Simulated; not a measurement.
# Te4Nb5, a composed functional: a self-consistent calculation at fixed positions

Program: an electronic-structure code (development build), plane waves with its own PAW datasets. The cell is a known structure type with other elements put in, at an estimated volume. It was generated, and needn't be a real material.

## Input

Lengths are in Å, energies in eV and positions fractional. Keys for the starting density, mixing and convergence are left out.

```yaml
crystal:
  lattice:
    - [0.0, 0.0, 3.863664]
    - [5.205498, -5.205498, 1.931832]
    - [5.205498, 5.205498, -1.931832]
  atoms:
    - { symbol: Te, position: [0.2797, 0.7792, 0.3386] }
    - { symbol: Te, position: [0.0589, 0.6614, 0.7792] }
    - { symbol: Te, position: [0.7203, 0.2208, 0.6614] }
    - { symbol: Te, position: [0.9411, 0.3386, 0.2208] }
    - { symbol: Nb, position: [0.0, 0.0, 0.0] }
    - { symbol: Nb, position: [0.3752, 0.9392, 0.6896] }
    - { symbol: Nb, position: [0.3144, 0.3104, 0.9392] }
    - { symbol: Nb, position: [0.6248, 0.0608, 0.3104] }
    - { symbol: Nb, position: [0.6856, 0.6896, 0.0608] }
kpoints:
  mp_grid: { grid: [5, 3, 3], shift: [0.0, 0.5, 0.5] }
magnetization:
  spin_polarized: false
scf:
  occupations: { method: fermi_dirac }
  lower_state_search: "off"
hamiltonian:
  pseudopotentials: { kind: paw }
  xc: { exchange: rpw86, correlation: pbe }
basis:
  ecutwfc: 420
```

## Result

- Free energy: -51089.8146 eV per cell, -5676.6461 eV per atom (its zero depends on the PAW datasets)
- Energy extrapolated to zero smearing: -51089.7081 eV per cell
- Valence electrons: 129
- k-points at the start of the run: 23
- Spin: not polarised

Electrons near each atom are the smooth valence density's integral over a sphere (radii in Å: Te 1.40, Nb 1.40). The spheres may overlap, only waves up to 11 Å⁻¹ are summed, and the values aren't ionic charges.

| Atom | Electrons |
|---|---|
| Te 1 | 14.29 |
| Te 2 | 14.29 |
| Te 3 | 14.29 |
| Te 4 | 14.29 |
| Nb 5 | 11.35 |
| Nb 6 | 11.31 |
| Nb 7 | 11.31 |
| Nb 8 | 11.31 |
| Nb 9 | 11.31 |

Long-wave Fourier components of the smooth valence density, as its integral over the cell times exp(-iG·r), in electrons:

| h k l | d, Å | Re | Im |
|---|---|---|---|
| 0 0 1 | 7.362 | 14.4 | 0.00 |
| 0 1 0 | 7.362 | 14.4 | 0.00 |
| 0 1 1 | 5.205 | -8.76 | 0.00 |
| 0 1 -1 | 5.205 | -8.76 | 0.00 |
| 0 0 2 | 3.681 | -21.8 | 0.00 |
| 0 2 0 | 3.681 | -21.8 | 0.00 |
| 1 0 0 | 3.622 | 6.27 | 0.00 |
| 1 0 -1 | 3.622 | 6.27 | 0.00 |
| 1 1 0 | 3.622 | 6.27 | 0.00 |
| 1 1 -1 | 3.622 | 6.27 | 0.00 |
| 0 1 2 | 3.292 | -8.83 | 0.00 |
| 0 1 -2 | 3.292 | 12.5 | 0.00 |
| 0 2 1 | 3.292 | 12.5 | 0.00 |
| 0 2 -1 | 3.292 | -8.83 | 0.00 |

This state isn't known to be the ground state.
